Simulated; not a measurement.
# Ca16Pb8, a composed functional: a self-consistent calculation at fixed positions

Program: an electronic-structure code (development build), plane waves with its own PAW datasets. The cell is disordered. It was generated, and needn't be a real material.

## Input

Lengths are in Å, energies in eV and positions fractional. Keys for the starting density, mixing and convergence are left out.

```yaml
crystal:
  lattice:
    - [9.063989, 0.319774, -1.795272]
    - [1.275597, 10.126156, 1.165593]
    - [-1.568141, 3.166998, 9.287681]
  atoms:
    - { symbol: Ca, position: [0.799507, 0.582655, 0.909633] }
    - { symbol: Ca, position: [0.101336, 0.103959, 0.505755] }
    - { symbol: Ca, position: [0.404611, 0.46567, 0.874556] }
    - { symbol: Ca, position: [0.604019, 0.601636, 0.192829] }
    - { symbol: Ca, position: [0.279907, 0.828212, 0.143185] }
    - { symbol: Ca, position: [0.275502, 0.510119, 0.136566] }
    - { symbol: Ca, position: [0.604809, 0.075534, 0.07592] }
    - { symbol: Ca, position: [0.095052, 0.797424, 0.778735] }
    - { symbol: Ca, position: [0.74516, 0.059729, 0.537119] }
    - { symbol: Ca, position: [0.628087, 0.526444, 0.595974] }
    - { symbol: Ca, position: [0.112141, 0.460598, 0.401449] }
    - { symbol: Ca, position: [0.756094, 0.296973, 0.194663] }
    - { symbol: Ca, position: [0.01261, 0.549333, 0.656123] }
    - { symbol: Ca, position: [0.365147, 0.795161, 0.581897] }
    - { symbol: Ca, position: [0.016634, 0.994863, 0.225372] }
    - { symbol: Ca, position: [0.100447, 0.194474, 0.915967] }
    - { symbol: Pb, position: [0.67379, 0.867021, 0.929373] }
    - { symbol: Pb, position: [0.849007, 0.754682, 0.28372] }
    - { symbol: Pb, position: [0.870698, 0.330546, 0.540094] }
    - { symbol: Pb, position: [0.642074, 0.18732, 0.746766] }
    - { symbol: Pb, position: [0.390705, 0.210204, 0.455626] }
    - { symbol: Pb, position: [0.083742, 0.294132, 0.168143] }
    - { symbol: Pb, position: [0.340347, 0.02021, 0.841867] }
    - { symbol: Pb, position: [0.4127, 0.030042, 0.290629] }
kpoints:
  mp_grid: { grid: [2, 2, 2], shift: [0.0, 0.5, 0.5] }
magnetization:
  spin_polarized: false
scf:
  occupations: { method: fermi_dirac, width: 0.0351 }
  lower_state_search: "off"
hamiltonian:
  pseudopotentials: { kind: paw }
  xc:
    exchange: { pbe: { weight: 1.0, kappa: 0.513, mu: 0.1487 } }
    correlation: lda
basis:
  ecutwfc: 420
```

## Result

- Free energy: -124045.8201 eV per cell, -5168.5758 eV per atom (its zero depends on the PAW datasets)
- Energy extrapolated to zero smearing: -124045.7657 eV per cell
- Valence electrons: 272
- k-points at the start of the run: 4
- Spin: not polarised

Electrons near each atom are the smooth valence density's integral over a sphere (radii in Å: Ca 1.40, Pb 1.40). The spheres may overlap, only waves up to 11 Å⁻¹ are summed, and the values aren't ionic charges.

| Atom | Electrons |
|---|---|
| Ca 1 | 8.47 |
| Ca 2 | 8.64 |
| Ca 3 | 8.46 |
| Ca 4 | 8.52 |
| Ca 5 | 8.52 |
| Ca 6 | 8.56 |
| Ca 7 | 8.57 |
| Ca 8 | 8.48 |
| Ca 9 | 8.49 |
| Ca 10 | 8.45 |
| Ca 11 | 8.49 |
| Ca 12 | 8.56 |
| Ca 13 | 8.51 |
| Ca 14 | 8.46 |
| Ca 15 | 8.55 |
| Ca 16 | 8.50 |
| Pb 17 | 12.20 |
| Pb 18 | 12.24 |
| Pb 19 | 12.27 |
| Pb 20 | 12.14 |
| Pb 21 | 12.26 |
| Pb 22 | 12.33 |
| Pb 23 | 12.22 |
| Pb 24 | 12.18 |

Long-wave Fourier components of the smooth valence density, as its integral over the cell times exp(-iG·r), in electrons:

| h k l | d, Å | Re | Im |
|---|---|---|---|
| 0 1 0 | 8.964 | 16.1 | -23.7 |
| 0 1 1 | 8.371 | 3.34 | 17.5 |
| 1 0 0 | 8.327 | -1.61 | 0.27 |
| 0 0 1 | 8.275 | -0.99 | -12.4 |
| 1 0 -1 | 7.688 | -4.22 | 8.14 |
| 1 1 0 | 7.313 | -23.3 | -16.6 |
| 1 -1 -1 | 6.356 | 1.63 | 29.9 |
| 1 1 1 | 5.536 | -11.1 | 14.8 |
| 1 1 -1 | 5.425 | -0.42 | -8.70 |
| 1 -1 0 | 5.343 | -15.6 | -6.58 |
| 0 2 1 | 5.075 | 15.2 | 12.7 |
| 0 1 -1 | 5.011 | 8.02 | 19.4 |
| 1 0 1 | 4.931 | -19.0 | -10.4 |
| 1 -1 -2 | 4.785 | -16.8 | 0.69 |

This state isn't known to be the ground state.
